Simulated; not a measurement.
# Sb2Na2Ti2O, PBE +U: a self-consistent calculation at fixed positions

Program: an electronic-structure code (development build), plane waves with its own PAW datasets. The cell is strained, with displaced atoms. It was generated, and needn't be a real material.

## Input

Lengths are in Å, energies in eV and positions fractional. Keys for the starting density, mixing and convergence are left out.

```yaml
crystal:
  lattice:
    - [0.000234, 4.180128, -0.000341]
    - [4.179993, 0.000234, 0.000571]
    - [2.088976, 2.090861, -8.330739]
  atoms:
    - { symbol: Sb, position: [0.111089, 0.156881, 0.747602] }
    - { symbol: Sb, position: [0.839108, 0.880617, 0.24285] }
    - { symbol: Na, position: [0.327145, 0.306587, 0.372246] }
    - { symbol: Na, position: [0.695334, 0.699468, 0.623333] }
    - { symbol: Ti, position: [0.473372, 0.014694, 0.997407] }
    - { symbol: Ti, position: [0.959318, 0.517847, 0.02228] }
    - { symbol: O, position: [0.495863, 0.532314, 0.988877] }
kpoints:
  mp_grid: { grid: [5, 5, 2], shift: [0.0, 0.0, 0.5] }
magnetization:
  spin_polarized: true
scf:
  occupations: { method: gaussian, width: 0.0101 }
hamiltonian:
  pseudopotentials: { kind: paw }
  xc: pbe
  hubbard:
    projectors: all-electron-ortho-atomic
    sites: [{ species: Ti, l: d, u_eff: 2.33 }]
total_charge: -2
basis:
  ecutwfc: 420
```

## Result

- Free energy: -21490.5170 eV per cell, -3070.0739 eV per atom (its zero depends on the PAW datasets)
- Energy extrapolated to zero smearing: -21490.5170 eV per cell
- Valence electrons: 80
- k-points at the start of the run: 25
- Spin: collinear
- Total spin moment of the cell: about 0.0 μB

Electrons near each atom are the smooth valence density's integral over a sphere (radii in Å: Sb 1.40, Na 1.40, Ti 1.40, O 0.95). The spheres may overlap, only waves up to 11 Å⁻¹ are summed, and the values aren't ionic charges. The spin moments are the program's own, from other spheres that don't overlap.

| Atom | Electrons | Spin moment, μB |
|---|---|---|
| Sb 1 | 13.45 | 0.00 |
| Sb 2 | 13.53 | 0.00 |
| Na 3 | 8.41 | 0.00 |
| Na 4 | 8.40 | 0.00 |
| Ti 5 | 11.19 | -1.01 |
| Ti 6 | 11.22 | 1.00 |
| O 7 | 5.78 | 0.00 |

Long-wave Fourier components of the smooth valence density, as its integral over the cell times exp(-iG·r), in electrons:

| h k l | d, Å | Re | Im |
|---|---|---|---|
| 0 0 1 | 8.331 | 16.4 | -1.07 |
| 0 0 2 | 4.165 | 0.31 | -2.88 |
| 1 0 1 | 4.055 | 6.31 | 2.37 |
| 0 1 0 | 4.055 | 4.40 | -0.36 |
| 1 0 0 | 4.054 | 3.21 | 3.35 |
| 0 1 1 | 4.054 | 5.84 | 0.75 |
| 0 1 -1 | 3.340 | -6.67 | 1.97 |
| 1 0 2 | 3.340 | -3.92 | -5.81 |
| 1 0 -1 | 3.340 | -6.82 | -0.81 |
| 0 1 2 | 3.339 | -3.21 | 3.70 |
| 1 1 1 | 2.956 | 20.4 | -0.98 |
| 1 -1 0 | 2.956 | 20.6 | 0.62 |
| 1 1 0 | 2.786 | -21.4 | -1.53 |
| 1 -1 1 | 2.786 | -19.0 | -1.83 |

This state isn't known to be the ground state.
